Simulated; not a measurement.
# NH3, BLYP: a self-consistent calculation at fixed positions

Program: an electronic-structure code (development build), plane waves with its own PAW datasets. The system is an isolated atom, molecule or cluster in a periodic box.

## Input

Lengths are in Å, energies in eV and positions fractional. Keys for the starting density, mixing and convergence are left out.

```yaml
crystal:
  lattice:
    - [10.665219, 0.0, 0.0]
    - [0.0, 10.969402, 0.0]
    - [0.0, 0.0, 10.50039]
  atoms:
    - { symbol: "N", position: [0.453860878, 0.478957449, 0.45694941] }
    - { symbol: H, position: [0.44126807, 0.570968359, 0.482123134] }
    - { symbol: H, position: [0.55873193, 0.483792653, 0.448194856] }
    - { symbol: H, position: [0.449796333, 0.429031641, 0.551805144] }
kpoints:
  mp_grid: { grid: [1, 1, 1], shift: [0.0, 0.0, 0.0] }
magnetization:
  spin_polarized: false
scf:
  occupations: { method: fermi_dirac }
  lower_state_search: "off"
hamiltonian:
  pseudopotentials: { kind: paw }
  xc: blyp
basis:
  ecutwfc: 420
```

## Result

- Free energy: -433.6330 eV per cell, -108.4083 eV per atom (its zero depends on the PAW datasets)
- Energy extrapolated to zero smearing: -433.6330 eV per cell
- Valence electrons: 8
- k-points at the start of the run: 1
- Spin: not polarised

Electrons near each atom are the smooth valence density's integral over a sphere (radii in Å: N 1.02, H 0.66). The spheres may overlap, only waves up to 11 Å⁻¹ are summed, and the values aren't ionic charges.

| Atom | Electrons |
|---|---|
| N 1 | 5.16 |
| H 2 | 0.91 |
| H 3 | 0.80 |
| H 4 | 0.78 |

Long-wave Fourier components of the smooth valence density, as its integral over the cell times exp(-iG·r), in electrons:

| h k l | d, Å | Re | Im |
|---|---|---|---|
| 0 1 0 | 10.969 | -7.52 | -0.80 |
| 1 0 0 | 10.665 | -7.33 | -1.78 |
| 0 0 1 | 10.500 | -7.39 | -1.53 |
| 1 1 0 | 7.647 | 6.72 | 2.40 |
| 1 -1 0 | 7.647 | 7.07 | 0.92 |
| 0 1 1 | 7.585 | 6.85 | 2.20 |
| 0 1 -1 | 7.585 | 7.05 | -0.75 |
| 1 0 1 | 7.482 | 6.48 | 3.04 |
| 1 0 -1 | 7.482 | 7.07 | 0.25 |
| 1 1 1 | 6.181 | -5.85 | -3.53 |
| 1 1 -1 | 6.181 | -6.60 | -0.86 |
| 1 -1 1 | 6.181 | -6.33 | -2.23 |
| 1 -1 -1 | 6.181 | -6.72 | 0.49 |
| 0 2 0 | 5.485 | 6.26 | 1.42 |

This state isn't known to be the ground state.
